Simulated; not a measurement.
# S2O2Pt, PBE0: a self-consistent calculation at fixed positions

Program: an electronic-structure code (development build), plane waves with its own PAW datasets. The cell is a known structure type with other elements put in, at an estimated volume. It was generated, and needn't be a real material.

## Input

Lengths are in Å, energies in eV and positions fractional. Keys for the starting density, mixing and convergence are left out.

```yaml
crystal:
  lattice:
    - [0.0, 3.128302, 0.0]
    - [4.598675, 0.0, 0.0]
    - [2.299337, 1.564151, -4.808298]
  atoms:
    - { symbol: S, position: [0.32, 0.32, 0.36] }
    - { symbol: S, position: [0.68, 0.68, 0.64] }
    - { symbol: O, position: [0.36, 0.86, 0.28] }
    - { symbol: O, position: [0.64, 0.14, 0.72] }
    - { symbol: Pt, position: [0.0, 0.0, 0.0] }
kpoints:
  mp_grid: { grid: [4, 3, 2], shift: [0, 0, 0] }
magnetization:
  spin_polarized: false
scf:
  occupations: { method: fermi_dirac }
hamiltonian:
  pseudopotentials: { kind: paw }
  xc: pbe0
basis:
  ecutwfc: 420
```

## Result

The hybrid ran on the mesh above. Its free energy and density were then corrected to a 6×4×4 mesh, by adding the change that a PBE run showed between the two meshes.

- Free energy: -15450.5273 eV per cell, -3090.1055 eV per atom (its zero depends on the PAW datasets)
- Valence electrons: 42
- k-points at the start of the run: 14
- Spin: not polarised

Electrons near each atom are the smooth valence density's integral over a sphere (radii in Å: S 1.32, O 0.95, Pt 1.40). The spheres may overlap, only waves up to 11 Å⁻¹ are summed, and the values aren't ionic charges.

| Atom | Electrons |
|---|---|
| S 1 | 4.82 |
| S 2 | 4.82 |
| O 3 | 5.57 |
| O 4 | 5.57 |
| Pt 5 | 17.09 |

Long-wave Fourier components of the smooth valence density, as its integral over the cell times exp(-iG·r), in electrons:

| h k l | d, Å | Re | Im |
|---|---|---|---|
| 0 0 1 | 4.808 | 7.26 | 0.00 |
| 0 1 0 | 4.149 | 16.7 | 0.00 |
| 0 1 1 | 4.149 | 16.7 | 0.00 |
| 1 0 0 | 2.975 | 3.31 | 0.00 |
| 1 0 1 | 2.975 | 3.30 | 0.00 |
| 0 1 2 | 2.630 | 6.09 | 0.00 |
| 0 1 -1 | 2.630 | 6.10 | 0.00 |
| 1 1 1 | 2.587 | 5.07 | 0.00 |
| 1 -1 0 | 2.587 | 5.07 | 0.00 |
| 0 0 2 | 2.404 | 1.26 | 0.00 |
| 0 2 1 | 2.299 | 17.7 | 0.00 |
| 1 1 0 | 2.278 | 7.67 | 0.00 |
| 1 1 2 | 2.278 | 7.66 | 0.00 |
| 1 -1 1 | 2.278 | 7.65 | 0.00 |

This state isn't known to be the ground state.
